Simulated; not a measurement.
# FeMg15S16, PBE: a self-consistent calculation at fixed positions

Program: an electronic-structure code (development build), plane waves with its own PAW datasets. The cell is a crystal's, with a point defect. It was generated, and needn't be a real material.

## Input

Lengths are in Å, energies in eV and positions fractional. Keys for the starting density, mixing and convergence are left out.

```yaml
crystal:
  lattice:
    - [-5.16489478, 5.16489478, 5.16489478]
    - [5.16489478, -5.16489478, 5.16489478]
    - [5.16489478, 5.16489478, -5.16489478]
  atoms:
    - { symbol: Fe, position: [0.0, 0.0, 0.0], spin: 4.0 }
    - { symbol: Mg, position: [0.0, 0.25, 0.75] }
    - { symbol: Mg, position: [0.0, 0.5, 0.5] }
    - { symbol: Mg, position: [0.0, 0.75, 0.25] }
    - { symbol: Mg, position: [0.25, 0.0, 0.75] }
    - { symbol: Mg, position: [0.25, 0.25, 0.5] }
    - { symbol: Mg, position: [0.25, 0.5, 0.25] }
    - { symbol: Mg, position: [0.25, 0.75, 0.0] }
    - { symbol: Mg, position: [0.5, 0.0, 0.5] }
    - { symbol: Mg, position: [0.5, 0.25, 0.25] }
    - { symbol: Mg, position: [0.5, 0.5, 0.0] }
    - { symbol: Mg, position: [0.5, 0.75, 0.75] }
    - { symbol: Mg, position: [0.75, 0.0, 0.25] }
    - { symbol: Mg, position: [0.75, 0.25, 0.0] }
    - { symbol: Mg, position: [0.75, 0.5, 0.75] }
    - { symbol: Mg, position: [0.75, 0.75, 0.5] }
    - { symbol: S, position: [0.5, 0.5, 0.5] }
    - { symbol: S, position: [0.5, 0.75, 0.25] }
    - { symbol: S, position: [0.5, 0.0, 0.0] }
    - { symbol: S, position: [0.5, 0.25, 0.75] }
    - { symbol: S, position: [0.75, 0.5, 0.25] }
    - { symbol: S, position: [0.744062351, 0.744062351, 0.0] }
    - { symbol: S, position: [0.744062351, 0.0, 0.744062351] }
    - { symbol: S, position: [0.75, 0.25, 0.5] }
    - { symbol: S, position: [0.0, 0.5, 0.0] }
    - { symbol: S, position: [0.0, 0.744062351, 0.744062351] }
    - { symbol: S, position: [0.0, 0.0, 0.5] }
    - { symbol: S, position: [0.0, 0.255937649, 0.255937649] }
    - { symbol: S, position: [0.25, 0.5, 0.75] }
    - { symbol: S, position: [0.25, 0.75, 0.5] }
    - { symbol: S, position: [0.255937649, 0.0, 0.255937649] }
    - { symbol: S, position: [0.255937649, 0.255937649, 0.0] }
kpoints:
  mp_grid: { grid: [3, 3, 3], shift: [0.0, 0.0, 0.0] }
magnetization:
  spin_polarized: true
scf:
  occupations: { method: fermi_dirac }
hamiltonian:
  pseudopotentials: { kind: paw }
  xc: pbe
basis:
  ecutwfc: 420
```

## Result

- Free energy: -47813.2938 eV per cell, -1494.1654 eV per atom (its zero depends on the PAW datasets)
- Energy extrapolated to zero smearing: -47813.2205 eV per cell
- Valence electrons: 262
- k-points at the start of the run: 14 (the crystal's symmetry wasn't imposed)
- Spin: collinear

Electrons near each atom are the smooth valence density's integral over a sphere (radii in Å: Fe 1.40, Mg 1.40, S 1.32). The spheres may overlap, only waves up to 11 Å⁻¹ are summed, and the values aren't ionic charges. The spin moments are the program's own, from other spheres that don't overlap.

| Atom | Electrons | Spin moment, μB |
|---|---|---|
| Fe 1 | 14.94 | 3.43 |
| Mg 2 | 9.00 | 0.00 |
| Mg 3 | 9.05 | 0.01 |
| Mg 4 | 9.00 | 0.00 |
| Mg 5 | 9.00 | 0.00 |
| Mg 6 | 9.00 | 0.00 |
| Mg 7 | 9.00 | 0.00 |
| Mg 8 | 9.00 | 0.00 |
| Mg 9 | 9.05 | 0.01 |
| Mg 10 | 9.00 | 0.00 |
| Mg 11 | 9.05 | 0.01 |
| Mg 12 | 9.00 | 0.00 |
| Mg 13 | 9.00 | 0.00 |
| Mg 14 | 9.00 | 0.00 |
| Mg 15 | 9.00 | 0.00 |
| Mg 16 | 9.00 | 0.00 |
| S 17 | 5.50 | 0.00 |
| S 18 | 5.50 | 0.01 |
| S 19 | 5.50 | 0.00 |
| S 20 | 5.50 | 0.01 |
| S 21 | 5.50 | 0.01 |
| S 22 | 5.48 | 0.04 |
| S 23 | 5.48 | 0.04 |
| S 24 | 5.50 | 0.01 |
| S 25 | 5.50 | 0.00 |
| S 26 | 5.48 | 0.04 |
| S 27 | 5.50 | 0.00 |
| S 28 | 5.48 | 0.04 |
| S 29 | 5.50 | 0.01 |
| S 30 | 5.50 | 0.01 |
| S 31 | 5.48 | 0.04 |
| S 32 | 5.48 | 0.04 |

Long-wave Fourier components of the smooth valence density, as its integral over the cell times exp(-iG·r), in electrons:

| h k l | d, Å | Re | Im |
|---|---|---|---|
| 0 0 1 | 7.304 | 4.89 | 0.00 |
| 0 1 0 | 7.304 | 4.89 | 0.00 |
| 0 1 -1 | 7.304 | 4.89 | 0.00 |
| 1 0 0 | 7.304 | 4.89 | 0.00 |
| 1 0 -1 | 7.304 | 4.89 | 0.00 |
| 1 -1 0 | 7.304 | 4.89 | 0.00 |
| 1 1 -1 | 5.165 | 5.43 | 0.00 |
| 1 -1 1 | 5.165 | 5.43 | 0.00 |
| 1 -1 -1 | 5.165 | 5.43 | 0.00 |
| 0 1 1 | 4.217 | 4.52 | 0.00 |
| 0 1 -2 | 4.217 | 4.52 | 0.00 |
| 0 2 -1 | 4.217 | 4.53 | 0.00 |
| 1 0 1 | 4.217 | 4.52 | 0.00 |
| 1 0 -2 | 4.217 | 4.52 | 0.00 |

This state isn't known to be the ground state.
